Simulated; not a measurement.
# P4Mn4Ni4, r2SCAN: a self-consistent calculation at fixed positions

Program: an electronic-structure code (development build), plane waves with its own PAW datasets. The cell is a known structure type with other elements put in, then strained and with its atoms displaced. It was generated, and needn't be a real material.

## Input

Lengths are in Å, energies in eV and positions fractional. Keys for the starting density, mixing and convergence are left out.

```yaml
crystal:
  lattice:
    - [6.055273, 0.029679, 0.013489]
    - [0.017495, 3.502226, -0.011912]
    - [0.015258, -0.022858, 6.973159]
  atoms:
    - { symbol: P, position: [0.222932, 0.242132, 0.14277] }
    - { symbol: P, position: [0.266393, 0.764112, 0.631182] }
    - { symbol: P, position: [0.720914, 0.248309, 0.412256] }
    - { symbol: P, position: [0.772382, 0.767926, 0.856853] }
    - { symbol: Mn, position: [0.001856, 0.301555, 0.666938] }
    - { symbol: Mn, position: [0.536829, 0.779629, 0.14092] }
    - { symbol: Mn, position: [0.470455, 0.160839, 0.871267] }
    - { symbol: Mn, position: [0.079704, 0.73035, 0.313123] }
    - { symbol: Ni, position: [0.896331, 0.26285, 0.070211] }
    - { symbol: Ni, position: [0.657007, 0.747544, 0.5276] }
    - { symbol: Ni, position: [0.35498, 0.204978, 0.429581] }
    - { symbol: Ni, position: [0.15392, 0.782239, 0.9186] }
kpoints:
  mp_grid: { grid: [3, 5, 3], shift: [0.0, 0.5, 0.0] }
magnetization:
  spin_polarized: false
scf:
  occupations: { method: gaussian, width: 0.1696 }
  lower_state_search: "off"
hamiltonian:
  pseudopotentials: { kind: paw }
  xc: r2scan
basis:
  ecutwfc: 500
```

## Result

- Free energy: -42032.9344 eV per cell, -3502.7445 eV per atom (its zero depends on the PAW datasets)
- Energy extrapolated to zero smearing: -42032.7909 eV per cell
- Valence electrons: 152
- k-points at the start of the run: 23
- Spin: not polarised

Electrons near each atom are the smooth valence density's integral over a sphere (radii in Å: P 1.39, Mn 1.40, Ni 1.38). The spheres may overlap, only waves up to 11 Å⁻¹ are summed, and the values aren't ionic charges.

| Atom | Electrons |
|---|---|
| P 1 | 5.58 |
| P 2 | 5.24 |
| P 3 | 5.62 |
| P 4 | 4.94 |
| Mn 5 | 14.68 |
| Mn 6 | 14.54 |
| Mn 7 | 14.73 |
| Mn 8 | 14.77 |
| Ni 9 | 18.12 |
| Ni 10 | 18.58 |
| Ni 11 | 18.38 |
| Ni 12 | 18.34 |

Long-wave Fourier components of the smooth valence density, as its integral over the cell times exp(-iG·r), in electrons:

| h k l | d, Å | Re | Im |
|---|---|---|---|
| 0 0 1 | 6.973 | 3.02 | -3.90 |
| 1 0 0 | 6.055 | 2.39 | -9.02 |
| 1 0 1 | 4.582 | 11.2 | 0.68 |
| 1 0 -1 | 4.562 | 10.6 | -5.20 |
| 0 1 0 | 3.502 | 9.41 | 2.36 |
| 0 0 2 | 3.486 | 23.2 | 5.76 |
| 0 1 -1 | 3.138 | -1.38 | -1.82 |
| 0 1 1 | 3.121 | 12.7 | 0.61 |
| 1 1 0 | 3.045 | -15.1 | -11.0 |
| 2 0 0 | 3.027 | 18.4 | -9.40 |
| 1 0 2 | 3.027 | 18.2 | -1.24 |
| 1 -1 0 | 3.019 | -11.9 | -1.30 |
| 1 0 -2 | 3.016 | -40.3 | 16.3 |
| 1 1 -1 | 2.794 | 27.4 | -0.81 |

This state isn't known to be the ground state.
